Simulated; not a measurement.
# Cu2CaZn2, r2SCAN with spin-orbit coupling: a self-consistent calculation at fixed positions

Program: an electronic-structure code (development build), plane waves with its own PAW datasets. The cell is a known structure type with other elements put in, then strained and with its atoms displaced. It was generated, and needn't be a real material.

## Input

Lengths are in Å, energies in eV and positions fractional. Keys for the starting density, mixing and convergence are left out.

```yaml
crystal:
  lattice:
    - [3.907049, -0.044826, 0.015748]
    - [-1.992345, 3.381324, 0.009453]
    - [0.026525, 0.033699, 6.592026]
  atoms:
    - { symbol: Cu, position: [0.271454, 0.667284, 0.247028], spin: 1, spin_axis: [0.00402, 0.00511, 0.99998] }
    - { symbol: Cu, position: [0.737464, 0.388371, 0.764155], spin: 1, spin_axis: [0.00402, 0.00511, 0.99998] }
    - { symbol: Ca, position: [0.00862, 0.996173, 0.970718] }
    - { symbol: Zn, position: [0.395554, 0.718623, 0.621001] }
    - { symbol: Zn, position: [0.660584, 0.315281, 0.374284] }
kpoints:
  mp_grid: { grid: [5, 5, 3], shift: [0.0, 0.0, 0.0] }
magnetization:
  noncollinear: true
  spin_orbit: true
scf:
  occupations: { method: fermi_dirac }
hamiltonian:
  pseudopotentials: { kind: paw_fr }
  xc: r2scan
basis:
  ecutwfc: 500
```

## Result

- Free energy: -21725.8156 eV per cell, -4345.1631 eV per atom (its zero depends on the PAW datasets)
- Energy extrapolated to zero smearing: -21725.7849 eV per cell
- Valence electrons: 72
- k-points at the start of the run: 75
- Spin: spinor wavefunctions, with every site's spin moment under 0.01 μB

Electrons near each atom are the smooth valence density's integral over a sphere (radii in Å: Cu 1.40, Ca 1.40, Zn 1.40). The spheres may overlap, only waves up to 11 Å⁻¹ are summed, and the values aren't ionic charges.

| Atom | Electrons |
|---|---|
| Cu 1 | 18.71 |
| Cu 2 | 18.75 |
| Ca 3 | 8.62 |
| Zn 4 | 11.44 |
| Zn 5 | 11.44 |

Long-wave Fourier components of the smooth valence density, as its integral over the cell times exp(-iG·r), in electrons:

| h k l | d, Å | Re | Im |
|---|---|---|---|
| 0 0 1 | 6.592 | -5.37 | 1.27 |
| 1 -1 0 | 3.411 | -24.1 | -3.00 |
| 0 1 0 | 3.358 | -18.5 | 4.12 |
| 1 0 0 | 3.343 | -8.94 | 1.87 |
| 0 0 2 | 3.296 | -24.2 | 4.35 |
| 1 -1 1 | 3.032 | 21.2 | 3.05 |
| 1 -1 -1 | 3.027 | -0.01 | -6.88 |
| 0 1 1 | 3.005 | 18.7 | -2.63 |
| 1 0 1 | 2.997 | -6.87 | -0.16 |
| 0 1 -1 | 2.980 | -2.92 | 0.56 |
| 1 0 -1 | 2.967 | 33.4 | -0.93 |
| 1 -1 2 | 2.372 | 36.3 | 2.27 |
| 1 -1 -2 | 2.368 | 6.90 | 2.73 |
| 0 1 2 | 2.365 | 35.7 | -3.84 |

This state isn't known to be the ground state.
